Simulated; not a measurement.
# Br4Cd2, PBE: a self-consistent calculation at fixed positions

Program: an electronic-structure code (development build), plane waves with its own PAW datasets. The cell is a slab in vacuum. It was generated, and needn't be a real material.

## Input

Lengths are in Å, energies in eV and positions fractional. Keys for the starting density, mixing and convergence are left out.

```yaml
crystal:
  lattice:
    - [12.924973, 0.0, 0.0]
    - [-0.063376, 4.246077, 0.0]
    - [0.0, 0.0, 16.69241842]
  atoms:
    - { symbol: Br, position: [0.986489, 0.535131, 0.49328815] }
    - { symbol: Br, position: [0.477806, 0.125117, 0.56553241] }
    - { symbol: Cd, position: [0.349962, 0.633047, 0.49944775] }
    - { symbol: Cd, position: [0.857027, 0.108169, 0.56695073] }
    - { symbol: Br, position: [0.250712, 0.154794, 0.44127368] }
    - { symbol: Br, position: [0.758391, 0.028524, 0.43304927] }
kpoints:
  mp_grid: { grid: [2, 4, 1], shift: [0.0, 0.5, 0.0] }
magnetization:
  spin_polarized: false
scf:
  occupations: { method: fermi_dirac }
hamiltonian:
  pseudopotentials: { kind: paw }
  xc: pbe
basis:
  ecutwfc: 420
efield:
  axis: 3
  dipole_correction: true
```

## Result

- Free energy: -27643.8871 eV per cell, -4607.3145 eV per atom (its zero depends on the PAW datasets)
- Energy extrapolated to zero smearing: -27643.8625 eV per cell
- Valence electrons: 68
- k-points at the start of the run: 4
- Spin: not polarised

Electrons near each atom are the smooth valence density's integral over a sphere (radii in Å: Br 1.40, Cd 1.40). The spheres may overlap, only waves up to 11 Å⁻¹ are summed, and the values aren't ionic charges.

| Atom | Electrons |
|---|---|
| Br 1 | 5.94 |
| Br 2 | 5.98 |
| Cd 3 | 18.50 |
| Cd 4 | 18.49 |
| Br 5 | 6.05 |
| Br 6 | 5.96 |

Long-wave Fourier components of the smooth valence density, as its integral over the cell times exp(-iG·r), in electrons:

| h k l | d, Å | Re | Im |
|---|---|---|---|
| 0 0 1 | 16.692 | -63.3 | 5.02 |
| 1 0 0 | 12.924 | 0.98 | -0.89 |
| 1 0 1 | 10.219 | -5.77 | 3.92 |
| 1 0 -1 | 10.219 | 4.81 | 0.41 |
| 0 0 2 | 8.346 | 50.6 | -8.90 |
| 1 0 2 | 7.011 | 8.48 | -8.91 |
| 1 0 -2 | 7.011 | -10.4 | -2.24 |
| 2 0 0 | 6.462 | -9.67 | 37.6 |
| 2 0 1 | 6.026 | 1.62 | -30.6 |
| 2 0 -1 | 6.026 | 16.0 | -40.3 |
| 0 0 3 | 5.564 | -34.2 | 10.8 |
| 1 0 3 | 5.111 | -8.45 | 14.5 |
| 1 0 -3 | 5.111 | 14.8 | 5.59 |
| 2 0 2 | 5.109 | 6.05 | 21.5 |

This state isn't known to be the ground state.
